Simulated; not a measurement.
# Cr2F8BaCu2, a composed functional: a self-consistent calculation at fixed positions

Program: an electronic-structure code (development build), plane waves with its own PAW datasets. The cell is a known structure type with other elements put in, at an estimated volume. It was generated, and needn't be a real material.

## Input

Lengths are in Å, energies in eV and positions fractional. Keys for the starting density, mixing and convergence are left out.

```yaml
crystal:
  lattice:
    - [2.64709175, 4.58488544, 0.0]
    - [-2.64709175, 4.58488544, 0.0]
    - [0.0, -3.05659363, 7.84108852]
  atoms:
    - { symbol: Cr, position: [0.42458, 0.42458, 0.27374] }
    - { symbol: Cr, position: [0.57542, 0.57542, 0.72626] }
    - { symbol: F, position: [0.34994, 0.34994, 0.04982] }
    - { symbol: F, position: [0.65006, 0.65006, 0.95018] }
    - { symbol: Ba, position: [0.0, 0.0, 0.0] }
    - { symbol: F, position: [0.87865, 0.56535, 0.65895] }
    - { symbol: F, position: [0.21495, 0.87865, 0.65895] }
    - { symbol: F, position: [0.56535, 0.21495, 0.65895] }
    - { symbol: F, position: [0.12135, 0.43465, 0.34105] }
    - { symbol: F, position: [0.78505, 0.12135, 0.34105] }
    - { symbol: F, position: [0.43465, 0.78505, 0.34105] }
    - { symbol: Cu, position: [0.16957, 0.16957, 0.50871] }
    - { symbol: Cu, position: [0.83043, 0.83043, 0.49129] }
kpoints:
  mp_grid: { grid: [4, 4, 3], shift: [0.5, 0.5, 0.5] }
magnetization:
  spin_polarized: false
scf:
  occupations: { method: fermi_dirac, width: 0.0305 }
  lower_state_search: "off"
hamiltonian:
  pseudopotentials: { kind: paw }
  xc: { exchange: pbe, correlation: pbe }
basis:
  ecutwfc: 420
```

## Result

- Free energy: -32419.3482 eV per cell, -2493.7960 eV per atom (its zero depends on the PAW datasets)
- Energy extrapolated to zero smearing: -32419.3180 eV per cell
- Valence electrons: 132
- k-points at the start of the run: 24
- Spin: not polarised

Electrons near each atom are the smooth valence density's integral over a sphere (radii in Å: Cr 1.40, F 0.96, Ba 1.40, Cu 1.40). The spheres may overlap, only waves up to 11 Å⁻¹ are summed, and the values aren't ionic charges.

| Atom | Electrons |
|---|---|
| Cr 1 | 14.78 |
| Cr 2 | 14.78 |
| F 3 | 6.76 |
| F 4 | 6.76 |
| Ba 5 | 7.30 |
| F 6 | 6.75 |
| F 7 | 6.75 |
| F 8 | 6.75 |
| F 9 | 6.75 |
| F 10 | 6.75 |
| F 11 | 6.75 |
| Cu 12 | 18.46 |
| Cu 13 | 18.46 |

Long-wave Fourier components of the smooth valence density, as its integral over the cell times exp(-iG·r), in electrons:

| h k l | d, Å | Re | Im |
|---|---|---|---|
| 0 0 1 | 7.841 | -41.1 | 0.00 |
| 1 0 0 | 4.500 | -5.44 | 0.00 |
| 1 1 -1 | 4.500 | -5.43 | 0.00 |
| 0 1 0 | 4.500 | -5.44 | 0.00 |
| 1 0 -1 | 4.272 | -1.93 | 0.00 |
| 1 1 0 | 4.272 | -1.93 | 0.00 |
| 0 1 -1 | 4.272 | -1.93 | 0.00 |
| 0 0 2 | 3.921 | 11.1 | 0.00 |
| 1 0 1 | 3.616 | -26.8 | 0.00 |
| 1 1 -2 | 3.616 | -26.8 | 0.00 |
| 0 1 1 | 3.616 | -26.8 | 0.00 |
| 1 0 -2 | 3.284 | 34.3 | 0.00 |
| 1 1 1 | 3.284 | 34.3 | 0.00 |
| 0 1 -2 | 3.284 | 34.3 | 0.00 |

This state isn't known to be the ground state.
